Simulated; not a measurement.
# PdHgCl6Rb2, r2SCAN: a self-consistent calculation at fixed positions

Program: an electronic-structure code (development build), plane waves with its own PAW datasets. The cell is a known structure type with other elements put in, then strained and with its atoms displaced. It was generated, and needn't be a real material.

## Input

Lengths are in Å, energies in eV and positions fractional. Keys for the starting density, mixing and convergence are left out.

```yaml
crystal:
  lattice:
    - [0.023398, 7.161347, 0.036454]
    - [7.2306, 0.023398, 0.011491]
    - [3.618592, 3.565703, -5.236964]
  atoms:
    - { symbol: Pd, position: [0.995268, 0.989963, 0.014176] }
    - { symbol: Hg, position: [0.509239, 0.492919, 0.006104] }
    - { symbol: Cl, position: [0.280542, 0.280691, 0.423656] }
    - { symbol: Cl, position: [0.732354, 0.712394, 0.55743] }
    - { symbol: Rb, position: [0.743752, 0.245045, 0.503228] }
    - { symbol: Rb, position: [0.24823, 0.744394, 0.507643] }
    - { symbol: Cl, position: [0.221598, 0.228311, 0.001607] }
    - { symbol: Cl, position: [0.217219, 0.781542, 0.004162] }
    - { symbol: Cl, position: [0.771186, 0.778591, 0.020856] }
    - { symbol: Cl, position: [0.792011, 0.236322, 0.987204] }
kpoints:
  mp_grid: { grid: [3, 3, 4], shift: [0.5, 0.0, 0.0] }
magnetization:
  spin_polarized: false
scf:
  occupations: { method: fermi_dirac }
  lower_state_search: "off"
hamiltonian:
  pseudopotentials: { kind: paw }
  xc: r2scan
basis:
  ecutwfc: 500
```

## Result

- Free energy: -33883.8719 eV per cell, -3388.3872 eV per atom (its zero depends on the PAW datasets)
- Energy extrapolated to zero smearing: -33883.8718 eV per cell
- Valence electrons: 98
- k-points at the start of the run: 19
- Spin: not polarised

Electrons near each atom are the smooth valence density's integral over a sphere (radii in Å: Pd 1.40, Hg 1.40, Cl 1.28, Rb 1.40). The spheres may overlap, only waves up to 11 Å⁻¹ are summed, and the values aren't ionic charges.

| Atom | Electrons |
|---|---|
| Pd 1 | 17.65 |
| Hg 2 | 18.70 |
| Cl 3 | 6.34 |
| Cl 4 | 6.25 |
| Rb 5 | 7.43 |
| Rb 6 | 7.43 |
| Cl 7 | 6.28 |
| Cl 8 | 6.34 |
| Cl 9 | 6.34 |
| Cl 10 | 6.30 |

Long-wave Fourier components of the smooth valence density, as its integral over the cell times exp(-iG·r), in electrons:

| h k l | d, Å | Re | Im |
|---|---|---|---|
| 0 1 0 | 5.968 | -0.54 | 0.03 |
| 0 1 1 | 5.950 | 0.78 | -1.04 |
| 1 0 0 | 5.948 | 1.14 | 1.50 |
| 1 0 1 | 5.892 | 0.47 | 0.52 |
| 0 0 1 | 5.261 | 31.0 | -2.65 |
| 1 1 1 | 5.104 | 30.5 | -0.59 |
| 1 -1 0 | 5.072 | 30.4 | -2.58 |
| 1 1 0 | 3.681 | 29.8 | 1.04 |
| 1 -1 -1 | 3.660 | 30.1 | 2.10 |
| 1 1 2 | 3.646 | 30.6 | -2.42 |
| 1 -1 1 | 3.642 | 30.0 | -4.71 |
| 0 2 1 | 3.615 | 29.7 | 4.07 |
| 2 0 1 | 3.580 | 29.5 | -2.13 |
| 1 0 -1 | 3.162 | 5.88 | 1.20 |

This state isn't known to be the ground state.
